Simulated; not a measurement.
# Se2KCr, a composed functional: a self-consistent calculation at fixed positions

Program: an electronic-structure code (development build), plane waves with its own PAW datasets. The cell is a known structure type with other elements put in, then strained and with its atoms displaced. It was generated, and needn't be a real material.

## Input

Lengths are in Å, energies in eV and positions fractional. Keys for the starting density, mixing and convergence are left out.

```yaml
crystal:
  lattice:
    - [3.858959, 0.061062, -0.075286]
    - [-1.876598, 3.322341, 0.092828]
    - [-0.182025, -2.111019, 7.389563]
  atoms:
    - { symbol: Se, position: [0.2435, 0.495592, 0.809049], spin: 0.0 }
    - { symbol: Se, position: [0.674162, 0.450818, 0.149733], spin: 0.0 }
    - { symbol: K, position: [0.558523, 0.990733, 0.516202], spin: 0.0 }
    - { symbol: Cr, position: [0.953521, 0.03172, 0.953186], spin: 3.0 }
kpoints:
  mp_grid: { grid: [5, 6, 3], shift: [0, 0, 0] }
magnetization:
  spin_polarized: true
scf:
  occupations: { method: fermi_dirac, width: 0.085 }
hamiltonian:
  pseudopotentials: { kind: paw }
  xc:
    exchange: hjs_pbesol
    correlation: pbesol
    exx: { coeff: 0.232, omega: 0.278 }
basis:
  ecutwfc: 420
```

## Result

- Free energy: -15756.0175 eV per cell, -3939.0044 eV per atom (its zero depends on the PAW datasets)
- Energy extrapolated to zero smearing: -15756.0171 eV per cell
- Valence electrons: 55
- k-points at the start of the run: 46
- Spin: collinear
- Total spin moment of the cell: about 3.0 μB

Electrons near each atom are the smooth valence density's integral over a sphere (radii in Å: Se 1.40, K 1.40, Cr 1.40). The spheres may overlap, only waves up to 11 Å⁻¹ are summed, and the values aren't ionic charges. The spin moments are the program's own, from other spheres that don't overlap.

| Atom | Electrons | Spin moment, μB |
|---|---|---|
| Se 1 | 15.39 | -0.07 |
| Se 2 | 15.04 | -0.18 |
| K 3 | 7.88 | 0.00 |
| Cr 4 | 13.35 | 2.76 |

Long-wave Fourier components of the smooth valence density, as its integral over the cell times exp(-iG·r), in electrons:

| h k l | d, Å | Re | Im |
|---|---|---|---|
| 0 0 1 | 7.419 | 18.7 | 6.37 |
| 0 0 2 | 3.709 | 1.53 | 1.16 |
| 1 0 0 | 3.342 | -0.46 | 3.53 |
| 0 1 -1 | 3.296 | -4.86 | -5.82 |
| 1 -1 0 | 3.284 | 5.47 | 7.11 |
| 1 0 -1 | 3.259 | -6.89 | -4.31 |
| 0 1 0 | 3.239 | -7.42 | -5.49 |
| 1 -1 1 | 3.117 | -7.08 | 0.05 |
| 1 -1 -1 | 2.901 | 33.1 | -0.52 |
| 1 0 1 | 2.872 | 26.7 | 8.89 |
| 0 1 -2 | 2.828 | 24.5 | -6.33 |
| 0 1 1 | 2.722 | -7.47 | -2.64 |
| 1 0 -2 | 2.720 | -10.5 | -1.76 |
| 1 -1 2 | 2.586 | -15.8 | 4.05 |

This state isn't known to be the ground state.
